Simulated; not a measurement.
# Br4Pd2, a composed functional: a self-consistent calculation at fixed positions

Program: an electronic-structure code (development build), plane waves with its own PAW datasets. The cell is a known structure type with other elements put in, at an estimated volume. It was generated, and needn't be a real material.

## Input

Lengths are in Å, energies in eV and positions fractional. Keys for the starting density, mixing and convergence are left out.

```yaml
crystal:
  lattice:
    - [0.0, 0.0, 5.789126]
    - [5.816281, 0.0, 0.0]
    - [2.90814, 5.433507, -2.894563]
  atoms:
    - { symbol: Br, position: [0.11501, 0.09919, 0.23002] }
    - { symbol: Br, position: [0.88499, 0.90081, 0.76998] }
    - { symbol: Br, position: [0.38499, 0.32921, 0.76998] }
    - { symbol: Br, position: [0.61501, 0.67079, 0.23002] }
    - { symbol: Pd, position: [0.25, 0.0, 0.0] }
    - { symbol: Pd, position: [0.75, 0.0, 0.0] }
kpoints:
  mp_grid: { grid: [2, 2, 2], shift: [0, 0, 0] }
magnetization:
  spin_polarized: false
scf:
  occupations: { method: gaussian, width: 0.0843 }
hamiltonian:
  pseudopotentials: { kind: paw }
  xc:
    exchange: pbe
    correlation: pbe
    exx: { coeff: 0.297, omega: 0.114 }
basis:
  ecutwfc: 420
```

## Result

The hybrid ran on the mesh above. Its free energy and density were then corrected to a 4×4×4 mesh, by adding the change that a PBE run showed between the two meshes.

- Free energy: -25090.6767 eV per cell, -4181.7794 eV per atom (its zero depends on the PAW datasets)
- Valence electrons: 64
- k-points at the start of the run: 5
- Spin: not polarised

Electrons near each atom are the smooth valence density's integral over a sphere (radii in Å: Br 1.40, Pd 1.40). The spheres may overlap, only waves up to 11 Å⁻¹ are summed, and the values aren't ionic charges.

| Atom | Electrons |
|---|---|
| Br 1 | 6.36 |
| Br 2 | 6.36 |
| Br 3 | 6.36 |
| Br 4 | 6.36 |
| Pd 5 | 17.85 |
| Pd 6 | 17.85 |

Long-wave Fourier components of the smooth valence density, as its integral over the cell times exp(-iG·r), in electrons:

| h k l | d, Å | Re | Im |
|---|---|---|---|
| 0 0 1 | 5.434 | 33.7 | 0.00 |
| 0 1 1 | 5.128 | 33.8 | 0.00 |
| 0 1 0 | 5.128 | 33.8 | 0.00 |
| 1 1 1 | 3.274 | -12.6 | 0.00 |
| 1 -1 0 | 3.274 | 12.6 | 0.00 |
| 1 -1 -2 | 3.274 | -12.6 | 0.00 |
| 1 1 -1 | 3.274 | 12.6 | 0.00 |
| 0 1 2 | 3.075 | 22.0 | 0.00 |
| 0 1 -1 | 3.075 | 22.0 | 0.00 |
| 0 2 1 | 2.908 | 13.1 | 0.00 |
| 2 0 -1 | 2.895 | -12.2 | 0.00 |
| 0 0 2 | 2.717 | 12.7 | 0.00 |
| 0 2 2 | 2.564 | 19.2 | 0.00 |
| 0 2 0 | 2.564 | 19.2 | 0.00 |

This state isn't known to be the ground state.
